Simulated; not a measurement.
# Cu3S, PBE0: a self-consistent calculation at fixed positions

Program: an electronic-structure code (development build), plane waves with its own PAW datasets. The cell is a known structure type with other elements put in, at an estimated volume. It was generated, and needn't be a real material.

## Input

Lengths are in Å, energies in eV and positions fractional. Keys for the starting density, mixing and convergence are left out.

```yaml
crystal:
  lattice:
    - [4.14829984, 0.0, 0.0]
    - [0.0, 4.14829984, 0.0]
    - [0.0, 0.0, 4.14829984]
  atoms:
    - { symbol: Cu, position: [0.5, 0.0, 0.0], spin: 1.0 }
    - { symbol: Cu, position: [0.0, 0.5, 0.0], spin: 1.0 }
    - { symbol: Cu, position: [0.0, 0.0, 0.5], spin: 1.0 }
    - { symbol: S, position: [0.0, 0.0, 0.0] }
kpoints:
  mp_grid: { grid: [3, 3, 3], shift: [0, 0, 0] }
magnetization:
  spin_polarized: true
scf:
  occupations: { method: fermi_dirac }
hamiltonian:
  pseudopotentials: { kind: paw }
  xc: pbe0
basis:
  ecutwfc: 420
```

## Result

The hybrid ran on the mesh above. Its free energy and density were then corrected to a 4×4×4 mesh, by adding the change that a PBE run showed between the two meshes.

- Free energy: -20773.5780 eV per cell, -5193.3945 eV per atom (its zero depends on the PAW datasets)
- Valence electrons: 63
- k-points at the start of the run: 4
- Spin: collinear
- Total spin moment of the cell: about -0.5 μB

Electrons near each atom are the smooth valence density's integral over a sphere (radii in Å: Cu 1.40, S 1.32). The spheres may overlap, only waves up to 11 Å⁻¹ are summed, and the values aren't ionic charges. The spin moments are the program's own, from other spheres that don't overlap.

| Atom | Electrons | Spin moment, μB |
|---|---|---|
| Cu 1 | 18.91 | -0.02 |
| Cu 2 | 18.91 | -0.02 |
| Cu 3 | 18.91 | -0.02 |
| S 4 | 6.41 | -0.01 |

Long-wave Fourier components of the smooth valence density, as its integral over the cell times exp(-iG·r), in electrons:

| h k l | d, Å | Re | Im |
|---|---|---|---|
| 0 0 1 | 4.148 | 20.1 | 0.00 |
| 0 1 0 | 4.148 | 20.1 | 0.00 |
| 1 0 0 | 4.148 | 20.1 | 0.00 |
| 0 1 1 | 2.933 | -11.9 | 0.00 |
| 0 1 -1 | 2.933 | -11.9 | 0.00 |
| 1 0 1 | 2.933 | -11.9 | 0.00 |
| 1 0 -1 | 2.933 | -11.9 | 0.00 |
| 1 1 0 | 2.933 | -11.9 | 0.00 |
| 1 -1 0 | 2.933 | -11.9 | 0.00 |
| 1 1 1 | 2.395 | -37.4 | 0.00 |
| 1 1 -1 | 2.395 | -37.4 | 0.00 |
| 1 -1 1 | 2.395 | -37.4 | 0.00 |
| 1 -1 -1 | 2.395 | -37.4 | 0.00 |
| 0 0 2 | 2.074 | 36.4 | 0.00 |

This state isn't known to be the ground state.
